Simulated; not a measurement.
# O3Sc2, PBE: a self-consistent calculation at fixed positions

Program: an electronic-structure code (development build), plane waves with its own PAW datasets. The cell is a known structure type with other elements put in, at an estimated volume. It was generated, and needn't be a real material.

## Input

Lengths are in Å, energies in eV and positions fractional. Keys for the starting density, mixing and convergence are left out.

```yaml
crystal:
  lattice:
    - [1.791859, 3.103588, 0.0]
    - [-1.791859, 3.103588, 0.0]
    - [0.0, 0.0, 5.525765]
  atoms:
    - { symbol: O, position: [0.0, 0.0, 0.0] }
    - { symbol: O, position: [0.3333, 0.3334, 0.6488] }
    - { symbol: O, position: [0.6667, 0.6666, 0.3512] }
    - { symbol: Sc, position: [0.3333, 0.3334, 0.2422] }
    - { symbol: Sc, position: [0.6667, 0.6666, 0.7578] }
kpoints:
  mp_grid: { grid: [6, 6, 3], shift: [0.0, 0.0, 0.0] }
magnetization:
  spin_polarized: false
scf:
  occupations: { method: fermi_dirac }
  lower_state_search: "off"
hamiltonian:
  pseudopotentials: { kind: paw }
  xc: pbe
basis:
  ecutwfc: 420
```

## Result

- Free energy: -5983.0846 eV per cell, -1196.6169 eV per atom (its zero depends on the PAW datasets)
- Energy extrapolated to zero smearing: -5983.0846 eV per cell
- Valence electrons: 40
- k-points at the start of the run: 34
- Spin: not polarised

Electrons near each atom are the smooth valence density's integral over a sphere (radii in Å: O 0.95, Sc 1.40). The spheres may overlap, only waves up to 11 Å⁻¹ are summed, and the values aren't ionic charges.

| Atom | Electrons |
|---|---|
| O 1 | 5.60 |
| O 2 | 5.70 |
| O 3 | 5.70 |
| Sc 4 | 9.61 |
| Sc 5 | 9.61 |

Long-wave Fourier components of the smooth valence density, as the integral over the cell of the density times exp(-iG·r), in electrons:

| h k l | d, Å | Re | Im |
|---|---|---|---|
| 0 0 1 | 5.526 | -0.22 | 0.00 |
| 0 1 0 | 3.104 | -6.47 | 0.00 |
| 1 0 0 | 3.104 | -6.45 | 0.00 |
| 1 1 0 | 3.104 | -6.45 | 0.00 |
| 0 0 2 | 2.763 | -10.0 | 0.00 |
| 0 1 1 | 2.706 | 2.48 | 0.00 |
| 0 1 -1 | 2.706 | 10.5 | 0.00 |
| 1 0 1 | 2.706 | 2.48 | 0.00 |
| 1 0 -1 | 2.706 | 10.5 | 0.00 |
| 1 1 1 | 2.706 | 10.5 | 0.00 |
| 1 1 -1 | 2.706 | 2.48 | 0.00 |
| 0 1 2 | 2.064 | 2.37 | 0.00 |
| 0 1 -2 | 2.064 | 14.3 | 0.00 |
| 1 0 2 | 2.064 | 2.36 | 0.00 |

This state isn't known to be the ground state.
